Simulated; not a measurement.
# SiTaO3, r2SCAN: a self-consistent calculation at fixed positions

Program: an electronic-structure code (development build), plane waves with its own PAW datasets. The cell is a known structure type with other elements put in, then strained and with its atoms displaced. It was generated, and needn't be a real material.

## Input

Lengths are in Å, energies in eV and positions fractional. Keys for the starting density, mixing and convergence are left out.

```yaml
crystal:
  lattice:
    - [3.766163, 0.039797, 0.001431]
    - [0.039797, 3.764297, 0.008498]
    - [0.001431, 0.008498, 3.773874]
  atoms:
    - { symbol: Si, position: [0.993546, 0.029168, 0.040331] }
    - { symbol: Ta, position: [0.494614, 0.522825, 0.519855] }
    - { symbol: O, position: [0.995774, 0.508222, 0.506555] }
    - { symbol: O, position: [0.523992, 0.015662, 0.475654] }
    - { symbol: O, position: [0.518528, 0.492513, 0.987699] }
kpoints:
  mp_grid: { grid: [5, 5, 5], shift: [0.0, 0.5, 0.5] }
magnetization:
  spin_polarized: false
scf:
  occupations: { method: fermi_dirac }
  lower_state_search: "off"
hamiltonian:
  pseudopotentials: { kind: paw }
  xc: r2scan
basis:
  ecutwfc: 500
```

## Result

- Free energy: -12288.2377 eV per cell, -2457.6475 eV per atom (its zero depends on the PAW datasets)
- Energy extrapolated to zero smearing: -12288.2020 eV per cell
- Valence electrons: 35
- k-points at the start of the run: 63
- Spin: not polarised

Electrons near each atom are the smooth valence density's integral over a sphere (radii in Å: Si 1.40, Ta 1.40, O 0.95). The spheres may overlap, only waves up to 11 Å⁻¹ are summed, and the values aren't ionic charges.

| Atom | Electrons |
|---|---|
| Si 1 | 2.74 |
| Ta 2 | 13.01 |
| O 3 | 5.93 |
| O 4 | 5.92 |
| O 5 | 5.95 |

Long-wave Fourier components of the smooth valence density, as its integral over the cell times exp(-iG·r), in electrons:

| h k l | d, Å | Re | Im |
|---|---|---|---|
| 0 0 1 | 3.774 | -11.4 | 0.48 |
| 1 0 0 | 3.765 | -11.4 | 1.24 |
| 0 1 0 | 3.764 | -11.4 | 0.41 |
| 1 1 0 | 2.691 | 2.26 | 0.13 |
| 0 1 1 | 2.671 | 1.90 | -2.87 |
| 1 0 1 | 2.667 | 2.07 | -0.42 |
| 1 0 -1 | 2.665 | 1.94 | 0.32 |
| 0 1 -1 | 2.659 | 2.25 | 1.05 |
| 1 -1 0 | 2.634 | 1.90 | 0.30 |
| 1 1 1 | 2.195 | 6.45 | 0.40 |
| 1 1 -1 | 2.187 | 6.05 | -1.87 |
| 1 -1 -1 | 2.163 | 6.27 | -2.30 |
| 1 -1 1 | 2.157 | 6.24 | -0.03 |
| 0 0 2 | 1.887 | 11.4 | 0.37 |

This state isn't known to be the ground state.
